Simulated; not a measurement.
# Sc2La4Ge4, HSE06: a self-consistent calculation at fixed positions

Program: an electronic-structure code (development build), plane waves with its own PAW datasets. The cell is a known structure type with other elements put in, at an estimated volume. It was generated, and needn't be a real material.

## Input

Lengths are in Å, energies in eV and positions fractional. Keys for the starting density, mixing and convergence are left out.

```yaml
crystal:
  lattice:
    - [7.438619, 0.0, 0.0]
    - [0.0, 7.438619, 0.0]
    - [0.0, 0.0, 4.30895]
  atoms:
    - { symbol: Sc, position: [0.0, 0.0, 0.0] }
    - { symbol: Sc, position: [0.5, 0.5, 0.0] }
    - { symbol: La, position: [0.17965, 0.67965, 0.5] }
    - { symbol: La, position: [0.32035, 0.17965, 0.5] }
    - { symbol: La, position: [0.82035, 0.32035, 0.5] }
    - { symbol: La, position: [0.67965, 0.82035, 0.5] }
    - { symbol: Ge, position: [0.38192, 0.88192, 0.0] }
    - { symbol: Ge, position: [0.11808, 0.38192, 0.0] }
    - { symbol: Ge, position: [0.61808, 0.11808, 0.0] }
    - { symbol: Ge, position: [0.88192, 0.61808, 0.0] }
kpoints:
  mp_grid: { grid: [1, 1, 3], shift: [0, 0, 0] }
magnetization:
  spin_polarized: false
scf:
  occupations: { method: fermi_dirac }
hamiltonian:
  pseudopotentials: { kind: paw }
  xc: hse06
basis:
  ecutwfc: 420
```

## Result

The hybrid ran on the mesh above. Its free energy and density were then corrected to a 3×3×4 mesh, by adding the change that a PBE run showed between the two meshes.

- Free energy: -46481.5592 eV per cell, -4648.1559 eV per atom (its zero depends on the PAW datasets)
- Valence electrons: 122
- k-points at the start of the run: 2
- Spin: not polarised

Electrons near each atom are the smooth valence density's integral over a sphere (radii in Å: Sc 1.40, La 1.40, Ge 1.40). The spheres may overlap, only waves up to 11 Å⁻¹ are summed, and the values aren't ionic charges.

| Atom | Electrons |
|---|---|
| Sc 1 | 9.34 |
| Sc 2 | 9.34 |
| La 3 | 8.28 |
| La 4 | 8.28 |
| La 5 | 8.28 |
| La 6 | 8.28 |
| Ge 7 | 13.19 |
| Ge 8 | 13.19 |
| Ge 9 | 13.19 |
| Ge 10 | 13.19 |

Long-wave Fourier components of the smooth valence density, as its integral over the cell times exp(-iG·r), in electrons:

| h k l | d, Å | Re | Im |
|---|---|---|---|
| 1 1 0 | 5.260 | -14.6 | 0.00 |
| 1 -1 0 | 5.260 | -14.6 | 0.00 |
| 0 0 1 | 4.309 | 36.2 | 0.00 |
| 0 2 0 | 3.719 | 4.52 | 0.00 |
| 2 0 0 | 3.719 | 4.52 | 0.00 |
| 1 1 1 | 3.333 | -5.41 | 0.00 |
| 1 1 -1 | 3.333 | -5.41 | 0.00 |
| 1 -1 1 | 3.333 | -5.41 | 0.00 |
| 1 -1 -1 | 3.333 | -5.41 | 0.00 |
| 1 2 0 | 3.327 | 14.8 | 0.00 |
| 1 -2 0 | 3.327 | -14.8 | 0.00 |
| 2 1 0 | 3.327 | -14.8 | 0.00 |
| 2 -1 0 | 3.327 | 14.8 | 0.00 |
| 0 2 1 | 2.816 | 23.7 | 0.00 |

This state isn't known to be the ground state.
